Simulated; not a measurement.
# Eu3GeO, PBE: a self-consistent calculation at fixed positions

Program: an electronic-structure code (development build), plane waves with its own PAW datasets. The cell is a known structure type with other elements put in, then strained and with its atoms displaced. It was generated, and needn't be a real material.

## Input

Lengths are in Å, energies in eV and positions fractional. Keys for the starting density, mixing and convergence are left out.

```yaml
crystal:
  lattice:
    - [4.859287, -0.002247, 0.001177]
    - [-0.002247, 4.861964, -0.002006]
    - [0.001177, -0.002006, 4.861923]
  atoms:
    - { symbol: Eu, position: [0.525271, 0.954468, 0.01603] }
    - { symbol: Eu, position: [0.982482, 0.506214, 0.01051] }
    - { symbol: Eu, position: [0.036159, 0.003091, 0.47282] }
    - { symbol: Ge, position: [0.527681, 0.477608, 0.484094] }
    - { symbol: O, position: [0.024149, 0.024655, 0.001714] }
kpoints:
  mp_grid: { grid: [4, 4, 4], shift: [0.5, 0.5, 0.5] }
magnetization:
  spin_polarized: false
scf:
  occupations: { method: fermi_dirac, width: 0.0135 }
  lower_state_search: "off"
hamiltonian:
  pseudopotentials: { kind: paw }
  xc: pbe
basis:
  ecutwfc: 420
```

## Result

- Free energy: -31145.7052 eV per cell, -6229.1410 eV per atom (its zero depends on the PAW datasets)
- Energy extrapolated to zero smearing: -31145.6896 eV per cell
- Valence electrons: 71
- k-points at the start of the run: 32
- Spin: not polarised

Electrons near each atom are the smooth valence density's integral over a sphere (radii in Å: Eu 1.40, Ge 1.40, O 0.95). The spheres may overlap, only waves up to 11 Å⁻¹ are summed, and the values aren't ionic charges.

| Atom | Electrons |
|---|---|
| Eu 1 | 14.87 |
| Eu 2 | 14.87 |
| Eu 3 | 14.87 |
| Ge 4 | 12.75 |
| O 5 | 5.68 |

Long-wave Fourier components of the smooth valence density, as its integral over the cell times exp(-iG·r), in electrons:

| h k l | d, Å | Re | Im |
|---|---|---|---|
| 0 1 0 | 4.862 | 6.10 | 1.51 |
| 0 0 1 | 4.862 | 6.73 | -5.77 |
| 1 0 0 | 4.859 | 6.45 | 1.86 |
| 0 1 -1 | 3.439 | 3.82 | 5.59 |
| 1 -1 0 | 3.439 | 4.94 | -2.41 |
| 1 0 1 | 3.438 | 4.78 | 2.27 |
| 0 1 1 | 3.437 | 4.13 | 3.18 |
| 1 0 -1 | 3.436 | 4.75 | 3.22 |
| 1 1 0 | 3.435 | 4.04 | -6.54 |
| 1 -1 1 | 2.809 | -30.5 | 6.21 |
| 1 -1 -1 | 2.806 | -29.9 | 8.25 |
| 1 1 -1 | 2.806 | -31.1 | 0.38 |
| 1 1 1 | 2.805 | -32.3 | -1.55 |
| 0 2 0 | 2.431 | 33.7 | 4.47 |

This state isn't known to be the ground state.
